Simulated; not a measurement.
# Na2O10Ge2Ta2, a composed functional: a self-consistent calculation at fixed positions

Program: an electronic-structure code (development build), plane waves with its own PAW datasets. The cell is strained, with displaced atoms. It was generated, and needn't be a real material.

## Input

Lengths are in Å, energies in eV and positions fractional. Keys for the starting density, mixing and convergence are left out.

```yaml
crystal:
  lattice:
    - [3.345418, 4.492064, -0.024161]
    - [3.447364, -4.570306, -0.039973]
    - [3.147863, -0.047476, -6.750818]
  atoms:
    - { symbol: Na, position: [0.330309, 0.688352, 0.2414] }
    - { symbol: Na, position: [0.675187, 0.31903, 0.756214] }
    - { symbol: O, position: [0.05097, 0.935435, 0.253459] }
    - { symbol: O, position: [0.93862, 0.067761, 0.748748] }
    - { symbol: Ge, position: [0.336798, 0.69077, 0.720445] }
    - { symbol: Ge, position: [0.692926, 0.316768, 0.254112] }
    - { symbol: O, position: [0.639915, 0.732456, 0.587225] }
    - { symbol: O, position: [0.256665, 0.39331, 0.909781] }
    - { symbol: O, position: [0.354623, 0.261649, 0.413759] }
    - { symbol: O, position: [0.760089, 0.649362, 0.093838] }
    - { symbol: Ta, position: [0.003608, 0.997537, 0.008869] }
    - { symbol: Ta, position: [0.009783, 0.994436, 0.492081] }
    - { symbol: O, position: [0.289489, 0.881184, 0.887614] }
    - { symbol: O, position: [0.087253, 0.70081, 0.622916] }
    - { symbol: O, position: [0.699523, 0.094949, 0.108008] }
    - { symbol: O, position: [0.894842, 0.290442, 0.395086] }
kpoints:
  mp_grid: { grid: [4, 4, 3], shift: [0.0, 0.0, 0.5] }
magnetization:
  spin_polarized: false
scf:
  occupations: { method: gaussian, width: 0.0434 }
  lower_state_search: "off"
hamiltonian:
  pseudopotentials: { kind: paw }
  xc: { exchange: { slater: 0.28, rpbe: 0.72 }, correlation: pbe }
basis:
  ecutwfc: 420
```

## Result

- Free energy: -36828.7606 eV per cell, -2301.7975 eV per atom (its zero depends on the PAW datasets)
- Energy extrapolated to zero smearing: -36828.7606 eV per cell
- Valence electrons: 132
- k-points at the start of the run: 26
- Spin: not polarised

Electrons near each atom are the smooth valence density's integral over a sphere (radii in Å: Na 1.40, O 0.95, Ge 1.40, Ta 1.40). The spheres may overlap, only waves up to 11 Å⁻¹ are summed, and the values aren't ionic charges.

| Atom | Electrons |
|---|---|
| Na 1 | 8.30 |
| Na 2 | 8.32 |
| O 3 | 5.91 |
| O 4 | 5.74 |
| Ge 5 | 15.10 |
| Ge 6 | 14.26 |
| O 7 | 5.88 |
| O 8 | 5.75 |
| O 9 | 5.75 |
| O 10 | 5.79 |
| Ta 11 | 12.04 |
| Ta 12 | 12.13 |
| O 13 | 5.72 |
| O 14 | 5.83 |
| O 15 | 5.73 |
| O 16 | 5.80 |

Long-wave Fourier components of the smooth valence density, as its integral over the cell times exp(-iG·r), in electrons:

| h k l | d, Å | Re | Im |
|---|---|---|---|
| 0 0 1 | 6.721 | -1.93 | -0.67 |
| 0 1 0 | 5.122 | 11.1 | 2.27 |
| 0 1 1 | 5.050 | -11.3 | -2.00 |
| 1 0 0 | 5.032 | 11.3 | 0.87 |
| 1 0 1 | 4.950 | 12.9 | -1.08 |
| 1 -1 0 | 4.530 | 0.99 | 0.91 |
| 1 -1 -1 | 3.762 | 9.42 | 0.71 |
| 1 -1 1 | 3.751 | -11.0 | -0.58 |
| 0 1 -1 | 3.507 | 16.4 | 1.63 |
| 1 0 -1 | 3.482 | -15.5 | 2.92 |
| 0 1 2 | 3.438 | 39.8 | 0.35 |
| 1 0 2 | 3.402 | 32.6 | -0.43 |
| 1 1 1 | 3.395 | -0.74 | 2.53 |
| 0 0 2 | 3.360 | -17.2 | -3.42 |

This state isn't known to be the ground state.
